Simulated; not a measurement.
# V2Rb2Br6, PBE: a self-consistent calculation at fixed positions

Program: an electronic-structure code (development build), plane waves with its own PAW datasets. The cell is strained, with displaced atoms. It was generated, and needn't be a real material.

## Input

Lengths are in Å, energies in eV and positions fractional. Keys for the starting density, mixing and convergence are left out.

```yaml
crystal:
  lattice:
    - [7.287635, -0.073861, 0.098192]
    - [-3.707783, 6.293124, -0.004804]
    - [0.083241, 0.043357, 6.161184]
  atoms:
    - { symbol: V, position: [0.995881, 0.992788, 0.005732] }
    - { symbol: V, position: [0.989535, 0.980511, 0.50488] }
    - { symbol: Rb, position: [0.330086, 0.686107, 0.739023] }
    - { symbol: Rb, position: [0.664094, 0.340134, 0.235752] }
    - { symbol: Br, position: [0.149459, 0.323654, 0.257089] }
    - { symbol: Br, position: [0.832774, 0.160655, 0.751599] }
    - { symbol: Br, position: [0.668463, 0.822266, 0.257679] }
    - { symbol: Br, position: [0.830342, 0.67666, 0.751604] }
    - { symbol: Br, position: [0.171932, 0.829874, 0.268295] }
    - { symbol: Br, position: [0.332791, 0.181108, 0.74271] }
kpoints:
  mp_grid: { grid: [3, 3, 3], shift: [0.0, 0.0, 0.0] }
magnetization:
  spin_polarized: false
scf:
  occupations: { method: cold, width: 0.105 }
  lower_state_search: "off"
hamiltonian:
  pseudopotentials: { kind: paw }
  xc: pbe
basis:
  ecutwfc: 420
```

## Result

- Free energy: -29068.2464 eV per cell, -2906.8246 eV per atom (its zero depends on the PAW datasets)
- Energy extrapolated to zero smearing: -29068.2286 eV per cell
- Valence electrons: 86
- k-points at the start of the run: 14
- Spin: not polarised

Electrons near each atom are the smooth valence density's integral over a sphere (radii in Å: V 1.40, Rb 1.40, Br 1.40). The spheres may overlap, only waves up to 11 Å⁻¹ are summed, and the values aren't ionic charges.

| Atom | Electrons |
|---|---|
| V 1 | 12.04 |
| V 2 | 12.15 |
| Rb 3 | 7.44 |
| Rb 4 | 7.44 |
| Br 5 | 6.14 |
| Br 6 | 6.14 |
| Br 7 | 6.17 |
| Br 8 | 6.21 |
| Br 9 | 6.14 |
| Br 10 | 6.14 |

Long-wave Fourier components of the smooth valence density, as its integral over the cell times exp(-iG·r), in electrons:

| h k l | d, Å | Re | Im |
|---|---|---|---|
| 1 -1 0 | 6.352 | 22.0 | -0.94 |
| 0 1 0 | 6.255 | 21.9 | 2.57 |
| 1 0 0 | 6.239 | 21.8 | 1.23 |
| 0 0 1 | 6.159 | -1.20 | -0.02 |
| 1 -1 1 | 4.458 | -2.40 | -0.34 |
| 1 0 1 | 4.452 | 2.25 | 0.85 |
| 0 1 1 | 4.421 | -2.83 | -0.91 |
| 1 -1 -1 | 4.386 | 2.35 | 0.02 |
| 0 1 -1 | 4.357 | 2.00 | -2.92 |
| 1 0 -1 | 4.318 | -2.59 | 1.40 |
| 1 -2 0 | 3.651 | 20.8 | -0.25 |
| 2 -1 0 | 3.642 | 21.1 | 2.80 |
| 1 1 0 | 3.587 | 20.9 | 1.57 |
| 2 -2 0 | 3.176 | 5.46 | -2.19 |

This state isn't known to be the ground state.
